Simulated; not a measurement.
# Ir2EuCl6, PBE: a self-consistent calculation at fixed positions

Program: an electronic-structure code (development build), plane waves with its own PAW datasets. The cell is disordered. It was generated, and needn't be a real material.

## Input

Lengths are in Å, energies in eV and positions fractional. Keys for the starting density, mixing and convergence are left out.

```yaml
crystal:
  lattice:
    - [5.836641, -0.097382, 0.536818]
    - [0.518362, 6.822822, 0.448551]
    - [0.71009, -0.666985, 7.676581]
  atoms:
    - { symbol: Ir, position: [0.882688, 0.592332, 0.154275] }
    - { symbol: Ir, position: [0.117039, 0.250384, 0.819301] }
    - { symbol: Eu, position: [0.663706, 0.890665, 0.778953] }
    - { symbol: Cl, position: [0.505324, 0.430812, 0.969076] }
    - { symbol: Cl, position: [0.859236, 0.438302, 0.537929] }
    - { symbol: Cl, position: [0.102078, 0.164689, 0.248395] }
    - { symbol: Cl, position: [0.446158, 0.304231, 0.437378] }
    - { symbol: Cl, position: [0.346157, 0.776465, 0.205014] }
    - { symbol: Cl, position: [0.233288, 0.684671, 0.572913] }
kpoints:
  mp_grid: { grid: [3, 3, 3], shift: [0.5, 0.5, 0.5] }
magnetization:
  spin_polarized: false
scf:
  occupations: { method: fermi_dirac }
hamiltonian:
  pseudopotentials: { kind: paw }
  xc: pbe
basis:
  ecutwfc: 420
```

## Result

- Free energy: -39098.7297 eV per cell, -4344.3033 eV per atom (its zero depends on the PAW datasets)
- Energy extrapolated to zero smearing: -39097.9390 eV per cell
- Valence electrons: 93
- k-points at the start of the run: 14
- Spin: not polarised

Electrons near each atom are the smooth valence density's integral over a sphere (radii in Å: Ir 1.40, Eu 1.40, Cl 1.28). The spheres may overlap, only waves up to 11 Å⁻¹ are summed, and the values aren't ionic charges.

| Atom | Electrons |
|---|---|
| Ir 1 | 15.18 |
| Ir 2 | 15.22 |
| Eu 3 | 14.47 |
| Cl 4 | 6.01 |
| Cl 5 | 5.98 |
| Cl 6 | 5.94 |
| Cl 7 | 5.95 |
| Cl 8 | 5.98 |
| Cl 9 | 6.04 |

Long-wave Fourier components of the smooth valence density, as its integral over the cell times exp(-iG·r), in electrons:

| h k l | d, Å | Re | Im |
|---|---|---|---|
| 0 0 1 | 7.604 | 8.35 | 6.61 |
| 0 1 0 | 6.840 | -13.2 | -1.98 |
| 1 0 0 | 5.749 | 8.59 | 0.30 |
| 0 1 -1 | 5.153 | -8.43 | -11.8 |
| 1 0 1 | 5.058 | 1.65 | -0.32 |
| 0 1 1 | 5.020 | 6.90 | 14.5 |
| 1 1 0 | 4.557 | -22.4 | -11.6 |
| 1 -1 0 | 4.260 | 5.52 | 6.00 |
| 1 0 -1 | 4.225 | 4.99 | 9.10 |
| 1 1 1 | 4.152 | -13.4 | -14.4 |
| 1 -1 1 | 3.986 | -16.2 | 10.2 |
| 0 0 2 | 3.802 | -16.8 | -1.22 |
| 1 1 -1 | 3.704 | -5.92 | 3.10 |
| 1 -1 -1 | 3.495 | 33.8 | -5.77 |

This state isn't known to be the ground state.
